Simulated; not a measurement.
# Mn2ZrS2, a composed functional: a self-consistent calculation at fixed positions

Program: an electronic-structure code (development build), plane waves with its own PAW datasets. The cell is a known structure type with other elements put in, at an estimated volume. It was generated, and needn't be a real material.

## Input

Lengths are in Å, energies in eV and positions fractional. Keys for the starting density, mixing and convergence are left out.

```yaml
crystal:
  lattice:
    - [1.888685, 3.271298, 0.0]
    - [-1.888685, 3.271298, 0.0]
    - [0.0, 0.0, 6.253752]
  atoms:
    - { symbol: Mn, position: [0.3333, 0.3334, 0.37649], spin: 4.5 }
    - { symbol: Mn, position: [0.6667, 0.6666, 0.62351], spin: 4.5 }
    - { symbol: Zr, position: [0.0, 0.0, 0.0] }
    - { symbol: S, position: [0.3333, 0.3334, 0.7463] }
    - { symbol: S, position: [0.6667, 0.6666, 0.2537] }
kpoints:
  mp_grid: { grid: [6, 6, 3], shift: [0, 0, 0] }
magnetization:
  spin_polarized: true
scf:
  occupations: { method: methfessel_paxton, width: 0.1547 }
hamiltonian:
  pseudopotentials: { kind: paw }
  xc: { preset: r2scan0, exx: 0.074 }
basis:
  ecutwfc: 500
```

## Result

- Free energy: -13817.2257 eV per cell, -2763.4451 eV per atom (its zero depends on the PAW datasets)
- Energy extrapolated to zero smearing: -13817.2261 eV per cell
- Valence electrons: 54
- k-points at the start of the run: 34
- Spin: collinear
- Total spin moment of the cell: about 6.0 μB

Electrons near each atom are the smooth valence density's integral over a sphere (radii in Å: Mn 1.40, Zr 1.40, S 1.32). The spheres may overlap, only waves up to 11 Å⁻¹ are summed, and the values aren't ionic charges. The spin moments are the program's own, from other spheres that don't overlap.

| Atom | Electrons | Spin moment, μB |
|---|---|---|
| Mn 1 | 14.85 | 3.20 |
| Mn 2 | 14.85 | 3.20 |
| Zr 3 | 10.01 | -0.47 |
| S 4 | 5.82 | 0.02 |
| S 5 | 5.82 | 0.02 |

Long-wave Fourier components of the smooth valence density, as its integral over the cell times exp(-iG·r), in electrons:

| h k l | d, Å | Re | Im |
|---|---|---|---|
| 0 0 1 | 6.254 | -9.81 | 0.00 |
| 0 1 0 | 3.271 | -7.53 | 0.00 |
| 1 0 0 | 3.271 | -7.51 | 0.00 |
| 1 1 0 | 3.271 | -7.51 | 0.00 |
| 0 0 2 | 3.127 | 1.03 | 0.00 |
| 0 1 1 | 2.899 | 4.86 | 0.00 |
| 0 1 -1 | 2.899 | 21.1 | 0.00 |
| 1 0 1 | 2.899 | 4.85 | 0.00 |
| 1 0 -1 | 2.899 | 21.1 | 0.00 |
| 1 1 1 | 2.899 | 21.1 | 0.00 |
| 1 1 -1 | 2.899 | 4.85 | 0.00 |
| 0 1 2 | 2.260 | 19.7 | 0.00 |
| 0 1 -2 | 2.260 | -9.49 | 0.00 |
| 1 1 2 | 2.260 | -9.50 | 0.00 |

This state isn't known to be the ground state.
